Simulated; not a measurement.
# Ga2H2Sr, a composed functional: a self-consistent calculation at fixed positions

Program: an electronic-structure code (development build), plane waves with its own PAW datasets. The cell is strained, with displaced atoms. It was generated, and needn't be a real material.

## Input

Lengths are in Å, energies in eV and positions fractional. Keys for the starting density, mixing and convergence are left out.

```yaml
crystal:
  lattice:
    - [2.178972, 3.798676, -0.010688]
    - [-2.180971, 3.799829, -0.035712]
    - [0.026765, -0.028654, 4.733121]
  atoms:
    - { symbol: Ga, position: [0.35387, 0.295375, 0.464425] }
    - { symbol: Ga, position: [0.640458, 0.709424, 0.527016] }
    - { symbol: H, position: [0.328575, 0.355167, 0.095517] }
    - { symbol: H, position: [0.638177, 0.641857, 0.887746] }
    - { symbol: Sr, position: [0.017216, 0.982775, 0.016909] }
kpoints:
  mp_grid: { grid: [3, 3, 3], shift: [0, 0, 0] }
magnetization:
  spin_polarized: false
scf:
  occupations: { method: fermi_dirac, width: 0.0124 }
hamiltonian:
  pseudopotentials: { kind: paw }
  xc:
    exchange: pbe
    correlation: pbe
    exx: [{ coeff: 0.255, omega: 1.124 }, { coeff: 0.101 }]
basis:
  ecutwfc: 420
```

## Result

The hybrid ran on the mesh above. Its free energy and density were then corrected to a 5×5×4 mesh, by adding the change that a PBE run showed between the two meshes.

- Free energy: -11146.2484 eV per cell, -2229.2497 eV per atom (its zero depends on the PAW datasets)
- Valence electrons: 38
- k-points at the start of the run: 14
- Spin: not polarised

Electrons near each atom are the smooth valence density's integral over a sphere (radii in Å: Ga 1.40, H 0.66, Sr 1.40). The spheres may overlap, only waves up to 11 Å⁻¹ are summed, and the values aren't ionic charges.

| Atom | Electrons |
|---|---|
| Ga 1 | 12.26 |
| Ga 2 | 12.27 |
| H 3 | 0.66 |
| H 4 | 0.66 |
| Sr 5 | 8.06 |

Long-wave Fourier components of the smooth valence density, as its integral over the cell times exp(-iG·r), in electrons:

| h k l | d, Å | Re | Im |
|---|---|---|---|
| 0 0 1 | 4.733 | -13.4 | -1.26 |
| 1 1 0 | 3.799 | -6.63 | -0.09 |
| 0 1 0 | 3.782 | -0.68 | 0.71 |
| 1 0 0 | 3.781 | -7.76 | -0.96 |
| 1 1 -1 | 2.980 | 11.0 | 0.23 |
| 0 1 -1 | 2.978 | 12.6 | 0.62 |
| 1 0 1 | 2.959 | 11.3 | -0.81 |
| 1 0 -1 | 2.948 | 18.3 | -0.14 |
| 1 1 1 | 2.945 | 18.2 | -0.01 |
| 0 1 1 | 2.932 | 4.41 | -0.05 |
| 0 0 2 | 2.366 | 18.1 | 0.14 |
| 1 2 0 | 2.190 | 17.6 | 0.25 |
| 2 1 0 | 2.190 | 18.6 | 0.23 |
| 1 -1 0 | 2.180 | 17.2 | -0.05 |

This state isn't known to be the ground state.
